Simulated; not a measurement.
# Ti2Sb2, r2SCAN0: a self-consistent calculation at fixed positions

Program: an electronic-structure code (development build), plane waves with its own PAW datasets. The cell is strained, with displaced atoms. It was generated, and needn't be a real material.

## Input

Lengths are in Å, energies in eV and positions fractional. Keys for the starting density, mixing and convergence are left out.

```yaml
crystal:
  lattice:
    - [2.032749, 3.436215, -0.037392]
    - [-2.110997, 3.481392, -0.008372]
    - [-0.04444, -0.040461, 6.164608]
  atoms:
    - { symbol: Ti, position: [0.963594, 0.04734, 0.043917] }
    - { symbol: Ti, position: [0.997548, 0.930797, 0.508675] }
    - { symbol: Sb, position: [0.365158, 0.293116, 0.210102] }
    - { symbol: Sb, position: [0.720743, 0.648148, 0.732269] }
kpoints:
  mp_grid: { grid: [3, 3, 2], shift: [0, 0, 0] }
magnetization:
  spin_polarized: false
scf:
  occupations: { method: fermi_dirac }
hamiltonian:
  pseudopotentials: { kind: paw }
  xc: r2scan0
basis:
  ecutwfc: 500
```

## Result

The hybrid ran on the mesh above. Its free energy and density were then corrected to a 5×5×3 mesh, by adding the change that an r2SCAN run showed between the two meshes.

- Free energy: -18003.9821 eV per cell, -4500.9955 eV per atom (its zero depends on the PAW datasets)
- Valence electrons: 54
- k-points at the start of the run: 10
- Spin: not polarised

Electrons near each atom are the smooth valence density's integral over a sphere (radii in Å: Ti 1.40, Sb 1.40). The spheres may overlap, only waves up to 11 Å⁻¹ are summed, and the values aren't ionic charges.

| Atom | Electrons |
|---|---|
| Ti 1 | 11.07 |
| Ti 2 | 10.83 |
| Sb 3 | 13.55 |
| Sb 4 | 13.40 |

Long-wave Fourier components of the smooth valence density, as its integral over the cell times exp(-iG·r), in electrons:

| h k l | d, Å | Re | Im |
|---|---|---|---|
| 0 0 1 | 6.164 | 1.41 | -1.95 |
| 0 1 0 | 3.589 | 6.55 | -0.66 |
| 1 0 0 | 3.519 | 7.55 | 4.38 |
| 1 1 0 | 3.458 | 3.06 | 4.02 |
| 0 1 1 | 3.109 | -16.6 | -13.0 |
| 0 1 -1 | 3.094 | 16.8 | -3.61 |
| 0 0 2 | 3.082 | -3.55 | -11.2 |
| 1 0 -1 | 3.082 | 13.2 | -3.79 |
| 1 1 -1 | 3.033 | -13.5 | 1.94 |
| 1 0 1 | 3.031 | -16.6 | 1.39 |
| 1 1 1 | 2.999 | 13.3 | -4.06 |
| 0 1 2 | 2.345 | 12.8 | -0.28 |
| 1 0 -2 | 2.341 | 15.9 | 0.10 |
| 0 1 -2 | 2.332 | 17.9 | 3.04 |

This state isn't known to be the ground state.
